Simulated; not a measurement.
# O3TiLa, a composed functional: a self-consistent calculation at fixed positions

Program: an electronic-structure code (development build), plane waves with its own PAW datasets. The cell is strained, with displaced atoms. It was generated, and needn't be a real material.

## Input

Lengths are in Å, energies in eV and positions fractional. Keys for the starting density, mixing and convergence are left out.

```yaml
crystal:
  lattice:
    - [3.895086, 0.027143, 0.055254]
    - [0.027143, 3.854403, -0.028851]
    - [0.055254, -0.028851, 3.88626]
  atoms:
    - { symbol: O, position: [0.5368, 0.502173, 0.02993] }
    - { symbol: O, position: [0.03663, 0.498111, 0.501236] }
    - { symbol: O, position: [0.45072, 0.030664, 0.491948] }
    - { symbol: Ti, position: [0.472016, 0.472324, 0.466459], spin: 1.0 }
    - { symbol: La, position: [0.003368, 0.992625, 0.024669] }
kpoints:
  mp_grid: { grid: [5, 5, 5], shift: [0, 0, 0] }
magnetization:
  spin_polarized: true
scf:
  occupations: { method: fermi_dirac }
hamiltonian:
  pseudopotentials: { kind: paw }
  xc: { preset: r2scan0, exx: 0.377 }
basis:
  ecutwfc: 500
```

## Result

- Free energy: -10478.5544 eV per cell, -2095.7109 eV per atom (its zero depends on the PAW datasets)
- Energy extrapolated to zero smearing: -10478.5541 eV per cell
- Valence electrons: 41
- k-points at the start of the run: 63
- Spin: collinear
- Total spin moment of the cell: about 1.0 μB

Electrons near each atom are the smooth valence density's integral over a sphere (radii in Å: O 0.95, Ti 1.40, La 1.40). The spheres may overlap, only waves up to 11 Å⁻¹ are summed, and the values aren't ionic charges. The spin moments are the program's own, from other spheres that don't overlap.

| Atom | Electrons | Spin moment, μB |
|---|---|---|
| O 1 | 5.92 | -0.01 |
| O 2 | 5.93 | 0.01 |
| O 3 | 5.94 | 0.02 |
| Ti 4 | 13.50 | 0.51 |
| La 5 | 8.04 | 0.04 |

Long-wave Fourier components of the smooth valence density, as the integral over the cell of the density times exp(-iG·r), in electrons:

| h k l | d, Å | Re | Im |
|---|---|---|---|
| 1 0 0 | 3.894 | -7.78 | -3.21 |
| 0 0 1 | 3.885 | -8.24 | -3.92 |
| 0 1 0 | 3.854 | -8.11 | -2.20 |
| 1 0 1 | 2.790 | 5.59 | 6.38 |
| 1 1 0 | 2.759 | 5.44 | 1.78 |
| 0 1 -1 | 2.757 | 6.03 | 0.79 |
| 1 -1 0 | 2.720 | 6.32 | -2.20 |
| 0 1 1 | 2.715 | 5.33 | 3.67 |
| 1 0 -1 | 2.712 | 5.75 | 2.43 |
| 1 -1 1 | 2.261 | 6.48 | -2.09 |
| 1 1 1 | 2.259 | 7.75 | -5.02 |
| 1 1 -1 | 2.240 | 7.11 | -1.10 |
| 1 -1 -1 | 2.196 | 6.61 | 1.93 |
| 2 0 0 | 1.947 | 13.3 | 0.56 |

This state isn't known to be the ground state. A hybrid can settle in a wrong state on a partly filled d or f shell, so these values are doubtful.
